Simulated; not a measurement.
# Y4Pb4Ag4, a composed functional: a self-consistent calculation at fixed positions

Program: an electronic-structure code (development build), plane waves with its own PAW datasets. The cell is a known structure type with other elements put in, at an estimated volume. It was generated, and needn't be a real material.

## Input

Lengths are in Å, energies in eV and positions fractional. Keys for the starting density, mixing and convergence are left out.

```yaml
crystal:
  lattice:
    - [7.90633, 0.0, 0.0]
    - [0.0, 4.708102, 0.0]
    - [0.0, 0.0, 8.608955]
  atoms:
    - { symbol: "Y", position: [0.0173, 0.25, 0.6967] }
    - { symbol: "Y", position: [0.4827, 0.75, 0.1967] }
    - { symbol: "Y", position: [0.5173, 0.25, 0.8033] }
    - { symbol: "Y", position: [0.9827, 0.75, 0.3033] }
    - { symbol: Pb, position: [0.2592, 0.25, 0.3887] }
    - { symbol: Pb, position: [0.2408, 0.75, 0.8887] }
    - { symbol: Pb, position: [0.7592, 0.25, 0.1113] }
    - { symbol: Pb, position: [0.7408, 0.75, 0.6113] }
    - { symbol: Ag, position: [0.144, 0.25, 0.0661] }
    - { symbol: Ag, position: [0.356, 0.75, 0.5661] }
    - { symbol: Ag, position: [0.644, 0.25, 0.4339] }
    - { symbol: Ag, position: [0.856, 0.75, 0.9339] }
kpoints:
  mp_grid: { grid: [3, 4, 2], shift: [0.5, 0.0, 0.0] }
magnetization:
  spin_polarized: false
scf:
  occupations: { method: fermi_dirac, width: 0.0503 }
  lower_state_search: "off"
hamiltonian:
  pseudopotentials: { kind: paw }
  xc:
    exchange: { pbe: { weight: 1.0, kappa: 0.988, mu: 0.1091 } }
    correlation: { pbe: { weight: 1.0, beta: 0.0494 } }
basis:
  ecutwfc: 420
```

## Result

- Free energy: -92090.8762 eV per cell, -7674.2397 eV per atom (its zero depends on the PAW datasets)
- Energy extrapolated to zero smearing: -92090.8632 eV per cell
- Valence electrons: 176
- k-points at the start of the run: 12
- Spin: not polarised

Electrons near each atom are the smooth valence density's integral over a sphere (radii in Å: Y 1.40, Pb 1.40, Ag 1.40). The spheres may overlap, only waves up to 11 Å⁻¹ are summed, and the values aren't ionic charges.

| Atom | Electrons |
|---|---|
| Y 1 | 8.71 |
| Y 2 | 8.71 |
| Y 3 | 8.71 |
| Y 4 | 8.71 |
| Pb 5 | 12.16 |
| Pb 6 | 12.16 |
| Pb 7 | 12.16 |
| Pb 8 | 12.16 |
| Ag 9 | 18.02 |
| Ag 10 | 18.02 |
| Ag 11 | 18.02 |
| Ag 12 | 18.02 |

Long-wave Fourier components of the smooth valence density, as the integral over the cell of the density times exp(-iG·r), in electrons:

| h k l | d, Å | Re | Im |
|---|---|---|---|
| 1 0 1 | 5.823 | 29.0 | 0.00 |
| 1 0 -1 | 5.823 | 29.0 | 0.00 |
| 0 0 2 | 4.304 | 25.9 | 0.00 |
| 0 1 1 | 4.131 | -23.4 | 0.00 |
| 0 1 -1 | 4.131 | 23.4 | 0.00 |
| 2 0 0 | 3.953 | -25.6 | 0.00 |
| 1 0 2 | 3.780 | 0.91 | 0.00 |
| 1 0 -2 | 3.780 | -0.91 | 0.00 |
| 1 1 1 | 3.661 | -12.7 | 0.00 |
| 1 1 -1 | 3.661 | -12.7 | 0.00 |
| 1 -1 1 | 3.661 | 12.7 | 0.00 |
| 1 -1 -1 | 3.661 | 12.7 | 0.00 |
| 2 0 1 | 3.592 | -14.4 | 0.00 |
| 2 0 -1 | 3.592 | 14.4 | 0.00 |

This state isn't known to be the ground state.
